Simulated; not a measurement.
# Ni, PBE: a self-consistent calculation at fixed positions

Program: an electronic-structure code (development build), plane waves with its own PAW datasets. The system is an isolated atom, molecule or cluster in a periodic box.

## Input

Lengths are in Å, energies in eV and positions fractional. Keys for the starting density, mixing and convergence are left out.

```yaml
crystal:
  lattice:
    - [5.688623, 0.0, 0.0]
    - [0.0, 9.053222, 0.0]
    - [0.0, 0.0, 9.356737]
  atoms:
    - { symbol: Ni, position: [0.3739, 0.84679, 0.439376] }
kpoints:
  mp_grid: { grid: [1, 1, 1], shift: [0.0, 0.0, 0.0] }
magnetization:
  spin_polarized: false
scf:
  occupations: { method: fermi_dirac }
  lower_state_search: "off"
hamiltonian:
  pseudopotentials: { kind: paw }
  xc: pbe
basis:
  ecutwfc: 420
```

## Result

- Free energy: -5834.8275 eV per cell, -5834.8275 eV per atom (its zero depends on the PAW datasets)
- Energy extrapolated to zero smearing: -5834.5910 eV per cell
- Valence electrons: 18
- k-points at the start of the run: 1
- Spin: not polarised

Electrons near each atom are the smooth valence density's integral over a sphere (radii in Å: Ni 1.38). The spheres may overlap, only waves up to 11 Å⁻¹ are summed, and the values aren't ionic charges.

| Atom | Electrons |
|---|---|
| Ni 1 | 16.79 |

Long-wave Fourier components of the smooth valence density, as its integral over the cell times exp(-iG·r), in electrons:

| h k l | d, Å | Re | Im |
|---|---|---|---|
| 0 0 1 | 9.357 | -16.1 | -6.45 |
| 0 1 0 | 9.053 | 9.89 | 14.2 |
| 0 1 1 | 6.506 | -3.77 | -16.3 |
| 0 1 -1 | 6.506 | -14.0 | -9.20 |
| 1 0 0 | 5.689 | -11.5 | -11.6 |
| 1 0 1 | 4.861 | 6.14 | 14.6 |
| 1 0 -1 | 4.861 | 14.5 | 6.34 |
| 1 1 0 | 4.817 | 2.90 | -15.6 |
| 1 -1 0 | 4.817 | -15.6 | 2.68 |
| 0 0 2 | 4.678 | 11.4 | 10.9 |
| 0 2 0 | 4.527 | -5.44 | 14.7 |
| 1 1 1 | 4.282 | -8.24 | 13.0 |
| 1 1 -1 | 4.282 | 3.01 | 15.1 |
| 1 -1 1 | 4.282 | 15.0 | 3.22 |

This state isn't known to be the ground state.
